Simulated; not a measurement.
# Cr2Mn2F10, a composed functional: a self-consistent calculation at fixed positions

Program: an electronic-structure code (development build), plane waves with its own PAW datasets. The cell is a slab in vacuum. It was generated, and needn't be a real material.

## Input

Lengths are in Å, energies in eV and positions fractional. Keys for the starting density, mixing and convergence are left out.

```yaml
crystal:
  lattice:
    - [7.556384, 0.0, 0.0]
    - [2.051443, 5.149434, 0.0]
    - [0.0, 0.0, 21.34933062]
  atoms:
    - { symbol: Cr, position: [0.183643, 0.184319, 0.57784012], spin: 3.0 }
    - { symbol: Cr, position: [0.667202, 0.204732, 0.57823634], spin: 3.0 }
    - { symbol: Mn, position: [0.83382, 0.570449, 0.46973665], spin: 4.5 }
    - { symbol: Mn, position: [0.297356, 0.581755, 0.46015381], spin: 4.5 }
    - { symbol: F, position: [0.949297, 0.127824, 0.60186105] }
    - { symbol: F, position: [0.39195, 0.241402, 0.55120815] }
    - { symbol: F, position: [0.037062, 0.78854, 0.41818219] }
    - { symbol: F, position: [0.494249, 0.691022, 0.40918827] }
    - { symbol: F, position: [0.0822, 0.388784, 0.50837289] }
    - { symbol: F, position: [0.658874, 0.455982, 0.52782412] }
    - { symbol: F, position: [0.927674, 0.292025, 0.39813895] }
    - { symbol: F, position: [0.720012, 0.905061, 0.51790465] }
    - { symbol: F, position: [0.210995, 0.860061, 0.53550633] }
    - { symbol: F, position: [0.417073, 0.261586, 0.41588302] }
kpoints:
  mp_grid: { grid: [3, 4, 1], shift: [0.0, 0.0, 0.0] }
magnetization:
  spin_polarized: true
scf:
  occupations: { method: fermi_dirac }
hamiltonian:
  pseudopotentials: { kind: paw }
  xc: { exchange: { pbe: 0.22, b88: 0.78 }, correlation: pbesol }
efield:
  axis: 3
  dipole_correction: true
basis:
  ecutwfc: 420
```

## Result

- Free energy: -22698.6732 eV per cell, -1621.3338 eV per atom (its zero depends on the PAW datasets)
- Energy extrapolated to zero smearing: -22698.5769 eV per cell
- Valence electrons: 128
- k-points at the start of the run: 7
- Spin: collinear
- Total spin moment of the cell: about 16.0 μB

Electrons near each atom are the smooth valence density's integral over a sphere (radii in Å: Cr 1.40, Mn 1.40, F 0.96). The spheres may overlap, only waves up to 11 Å⁻¹ are summed, and the values aren't ionic charges. The spin moments are the program's own, from other spheres that don't overlap.

| Atom | Electrons | Spin moment, μB |
|---|---|---|
| Cr 1 | 13.90 | 2.65 |
| Cr 2 | 13.61 | 2.64 |
| Mn 3 | 14.00 | 3.66 |
| Mn 4 | 13.98 | 3.35 |
| F 5 | 6.71 | 0.02 |
| F 6 | 6.76 | 0.03 |
| F 7 | 6.58 | 0.05 |
| F 8 | 6.55 | -0.05 |
| F 9 | 6.76 | 0.05 |
| F 10 | 6.78 | 0.06 |
| F 11 | 6.53 | -0.06 |
| F 12 | 6.70 | 0.05 |
| F 13 | 6.69 | 0.03 |
| F 14 | 6.58 | -0.01 |

Long-wave Fourier components of the smooth valence density, as its integral over the cell times exp(-iG·r), in electrons:

| h k l | d, Å | Re | Im |
|---|---|---|---|
| 0 0 1 | 21.349 | -117 | 1.61 |
| 0 0 2 | 10.675 | 86.2 | -3.19 |
| 0 0 3 | 7.116 | -46.3 | 4.68 |
| 1 0 0 | 7.020 | 5.56 | -3.71 |
| 1 0 1 | 6.669 | -6.08 | 4.51 |
| 1 0 -1 | 6.669 | -2.86 | 2.49 |
| 1 0 2 | 5.865 | 4.58 | -3.80 |
| 1 0 -2 | 5.865 | -0.89 | -1.67 |
| 0 0 4 | 5.337 | 8.61 | -5.93 |
| 1 1 0 | 5.162 | 4.30 | -1.31 |
| 0 1 0 | 5.149 | -14.1 | -19.3 |
| 1 1 1 | 5.017 | -1.53 | 1.37 |
| 1 1 -1 | 5.017 | -3.18 | -0.79 |
| 0 1 1 | 5.006 | 30.7 | 28.6 |

This state isn't known to be the ground state.
